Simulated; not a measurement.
# Np2As4, r2SCAN: a self-consistent calculation at fixed positions

Program: an electronic-structure code (development build), plane waves with its own PAW datasets. The cell matches entry 1008990 of the Crystallography Open Database, at 1.003 times its volume per atom.

## Input

Lengths are in Å, energies in eV and positions fractional. Keys for the starting density, mixing and convergence are left out.

```yaml
crystal:
  lattice:
    - [3.93418, 0.0, 0.0]
    - [0.0, 3.93418, 0.0]
    - [0.0, 0.0, 8.145654]
  atoms:
    - { symbol: Np, position: [0.0, 0.5, 0.281] }
    - { symbol: Np, position: [0.5, 0.0, 0.719] }
    - { symbol: As, position: [0.0, 0.0, 0.0] }
    - { symbol: As, position: [0.5, 0.5, 0.0] }
    - { symbol: As, position: [0.0, 0.5, 0.639] }
    - { symbol: As, position: [0.5, 0.0, 0.361] }
kpoints:
  mp_grid: { grid: [5, 5, 3], shift: [0.0, 0.0, 0.0] }
magnetization:
  spin_polarized: false
scf:
  occupations: { method: fermi_dirac, width: 0.0913 }
  lower_state_search: standard
hamiltonian:
  pseudopotentials: { kind: paw }
  xc: r2scan
basis:
  ecutwfc: 500
```

## Result

- Free energy: -48604.8216 eV per cell, -8100.8036 eV per atom (its zero depends on the PAW datasets)
- Energy extrapolated to zero smearing: -48604.6198 eV per cell
- Valence electrons: 90
- k-points at the start of the run: 38 (the crystal's symmetry wasn't imposed)
- Spin: not polarised

Electrons near each atom are the smooth valence density's integral over a sphere (radii in Å: Np 1.40, As 1.40). The spheres may overlap, only waves up to 11 Å⁻¹ are summed, and the values aren't ionic charges.

| Atom | Electrons |
|---|---|
| Np 1 | 12.07 |
| Np 2 | 12.07 |
| As 3 | 14.10 |
| As 4 | 14.10 |
| As 5 | 14.29 |
| As 6 | 14.29 |

Long-wave Fourier components of the smooth valence density, as the integral over the cell of the density times exp(-iG·r), in electrons:

| h k l | d, Å | Re | Im |
|---|---|---|---|
| 0 0 1 | 8.146 | 4.92 | 0.00 |
| 0 0 2 | 4.073 | 2.43 | 0.00 |
| 0 1 1 | 3.543 | 0.00 | -1.47 |
| 0 1 -1 | 3.543 | 0.00 | 1.47 |
| 1 0 1 | 3.543 | 0.00 | 1.47 |
| 1 0 -1 | 3.543 | 0.00 | -1.47 |
| 0 1 2 | 2.830 | 0.00 | 14.7 |
| 0 1 -2 | 2.830 | 0.00 | -14.7 |
| 1 0 2 | 2.830 | 0.00 | -14.7 |
| 1 0 -2 | 2.830 | 0.00 | 14.7 |
| 1 1 0 | 2.782 | -11.4 | 0.00 |
| 1 -1 0 | 2.782 | -11.4 | 0.00 |
| 0 0 3 | 2.715 | 41.0 | 0.00 |
| 1 1 1 | 2.633 | 32.1 | 0.00 |

This state isn't known to be the ground state.
